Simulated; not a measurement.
# Pd3In3Pt3, a composed functional +U: a self-consistent calculation at fixed positions

Program: an electronic-structure code (development build), plane waves with its own PAW datasets. The cell is a known structure type with other elements put in, at an estimated volume. It was generated, and needn't be a real material.

## Input

Lengths are in Å, energies in eV and positions fractional. Keys for the starting density, mixing and convergence are left out.

```yaml
crystal:
  lattice:
    - [6.94199698, 0.0, 0.0]
    - [-3.47099899, 6.01194766, 0.0]
    - [0.0, 0.0, 3.64413153]
  atoms:
    - { symbol: Pd, position: [0.3333, 0.6667, 0.0] }
    - { symbol: Pd, position: [0.6667, 0.3333, 0.0] }
    - { symbol: Pd, position: [0.0, 0.0, 0.5] }
    - { symbol: In, position: [0.245, 0.0, 0.0] }
    - { symbol: In, position: [0.755, 0.755, 0.0] }
    - { symbol: In, position: [0.0, 0.245, 0.0] }
    - { symbol: Pt, position: [0.585, 0.0, 0.5] }
    - { symbol: Pt, position: [0.415, 0.415, 0.5] }
    - { symbol: Pt, position: [0.0, 0.585, 0.5] }
kpoints:
  mp_grid: { grid: [3, 3, 5], shift: [0.0, 0.0, 0.5] }
magnetization:
  spin_polarized: false
scf:
  occupations: { method: fermi_dirac }
  lower_state_search: "off"
hamiltonian:
  pseudopotentials: { kind: paw }
  xc:
    exchange: { pbe: { weight: 1.0, kappa: 0.656, mu: 0.1912 } }
    correlation: pbe
  hubbard:
    projectors: all-electron-ortho-atomic
    sites: [{ species: Pd, l: d, u_eff: 1.37 }]
basis:
  ecutwfc: 420
```

## Result

- Free energy: -74981.6805 eV per cell, -8331.2978 eV per atom (its zero depends on the PAW datasets)
- Energy extrapolated to zero smearing: -74981.5973 eV per cell
- Valence electrons: 147
- k-points at the start of the run: 12
- Spin: not polarised

Electrons near each atom are the smooth valence density's integral over a sphere (radii in Å: Pd 1.40, In 1.40, Pt 1.40). The spheres may overlap, only waves up to 11 Å⁻¹ are summed, and the values aren't ionic charges.

| Atom | Electrons |
|---|---|
| Pd 1 | 17.45 |
| Pd 2 | 17.45 |
| Pd 3 | 17.93 |
| In 4 | 11.74 |
| In 5 | 11.73 |
| In 6 | 11.74 |
| Pt 7 | 16.85 |
| Pt 8 | 16.85 |
| Pt 9 | 16.85 |

Eigenvalues of the Hubbard occupation matrices (for one spin):

- Pd 1 4d: 0.92 0.92 0.94 0.94 0.97
- Pd 2 4d: 0.92 0.92 0.94 0.94 0.97
- Pd 3 4d: 0.93 0.93 0.96 0.96 0.96

Long-wave Fourier components of the smooth valence density, as its integral over the cell times exp(-iG·r), in electrons:

| h k l | d, Å | Re | Im |
|---|---|---|---|
| 0 1 0 | 6.012 | 0.35 | 0.00 |
| 1 0 0 | 6.012 | 0.35 | 0.00 |
| 1 -1 0 | 6.012 | 0.33 | 0.00 |
| 0 0 1 | 3.644 | 1.51 | 0.00 |
| 1 1 0 | 3.471 | 15.7 | 6.87 |
| 1 -2 0 | 3.471 | 15.7 | 6.87 |
| 2 -1 0 | 3.471 | 15.7 | -6.87 |
| 0 1 1 | 3.116 | -7.64 | 0.00 |
| 0 1 -1 | 3.116 | -7.64 | 0.00 |
| 1 0 1 | 3.116 | -7.64 | 0.00 |
| 1 0 -1 | 3.116 | -7.64 | 0.00 |
| 1 -1 1 | 3.116 | -7.66 | 0.00 |
| 1 -1 -1 | 3.116 | -7.66 | 0.00 |
| 0 2 0 | 3.006 | 13.8 | 0.00 |

This state isn't known to be the ground state.
